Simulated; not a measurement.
# PtF6Rb2, a composed functional: a self-consistent calculation at fixed positions

Program: an electronic-structure code (development build), plane waves with its own PAW datasets. The cell is a known structure type with other elements put in, at an estimated volume. It was generated, and needn't be a real material.

## Input

Lengths are in Å, energies in eV and positions fractional. Keys for the starting density, mixing and convergence are left out.

```yaml
crystal:
  lattice:
    - [0.0, 4.361507, 4.361507]
    - [4.361507, 0.0, 4.361507]
    - [4.361507, 4.361507, 0.0]
  atoms:
    - { symbol: Pt, position: [0.0, 0.0, 0.0] }
    - { symbol: F, position: [0.79, 0.21, 0.21] }
    - { symbol: F, position: [0.21, 0.79, 0.21] }
    - { symbol: F, position: [0.21, 0.79, 0.79] }
    - { symbol: F, position: [0.79, 0.21, 0.79] }
    - { symbol: F, position: [0.21, 0.21, 0.79] }
    - { symbol: F, position: [0.79, 0.79, 0.21] }
    - { symbol: Rb, position: [0.25, 0.25, 0.25] }
    - { symbol: Rb, position: [0.75, 0.75, 0.75] }
kpoints:
  mp_grid: { grid: [4, 4, 4], shift: [0.0, 0.0, 0.0] }
magnetization:
  spin_polarized: false
scf:
  occupations: { method: fermi_dirac, width: 0.063 }
  lower_state_search: "off"
hamiltonian:
  pseudopotentials: { kind: paw }
  xc: { exchange: r2scan, correlation: pbe }
basis:
  ecutwfc: 500
```

## Result

- Free energy: -23952.0499 eV per cell, -2661.3389 eV per atom (its zero depends on the PAW datasets)
- Energy extrapolated to zero smearing: -23952.0499 eV per cell
- Valence electrons: 78
- k-points at the start of the run: 8
- Spin: not polarised

Electrons near each atom are the smooth valence density's integral over a sphere (radii in Å: Pt 1.40, F 0.96, Rb 1.40). The spheres may overlap, only waves up to 11 Å⁻¹ are summed, and the values aren't ionic charges.

| Atom | Electrons |
|---|---|
| Pt 1 | 18.85 |
| F 2 | 6.84 |
| F 3 | 6.84 |
| F 4 | 6.84 |
| F 5 | 6.84 |
| F 6 | 6.84 |
| F 7 | 6.84 |
| Rb 8 | 7.46 |
| Rb 9 | 7.46 |

Long-wave Fourier components of the smooth valence density, as the integral over the cell of the density times exp(-iG·r), in electrons:

| h k l | d, Å | Re | Im |
|---|---|---|---|
| 0 1 0 | 5.036 | 24.1 | 0.00 |
| 1 0 0 | 5.036 | 24.1 | 0.00 |
| 0 0 1 | 5.036 | 24.1 | 0.00 |
| 1 1 1 | 5.036 | 24.1 | 0.00 |
| 1 1 0 | 4.362 | 15.9 | 0.00 |
| 0 1 1 | 4.362 | 15.9 | 0.00 |
| 1 0 1 | 4.362 | 15.9 | 0.00 |
| 1 2 1 | 3.084 | 11.1 | 0.00 |
| 1 -1 0 | 3.084 | 11.1 | 0.00 |
| 2 1 1 | 3.084 | 11.1 | 0.00 |
| 0 1 -1 | 3.084 | 11.1 | 0.00 |
| 1 0 -1 | 3.084 | 11.1 | 0.00 |
| 1 1 2 | 3.084 | 11.1 | 0.00 |
| 2 2 1 | 2.630 | 7.42 | 0.00 |

This state isn't known to be the ground state.
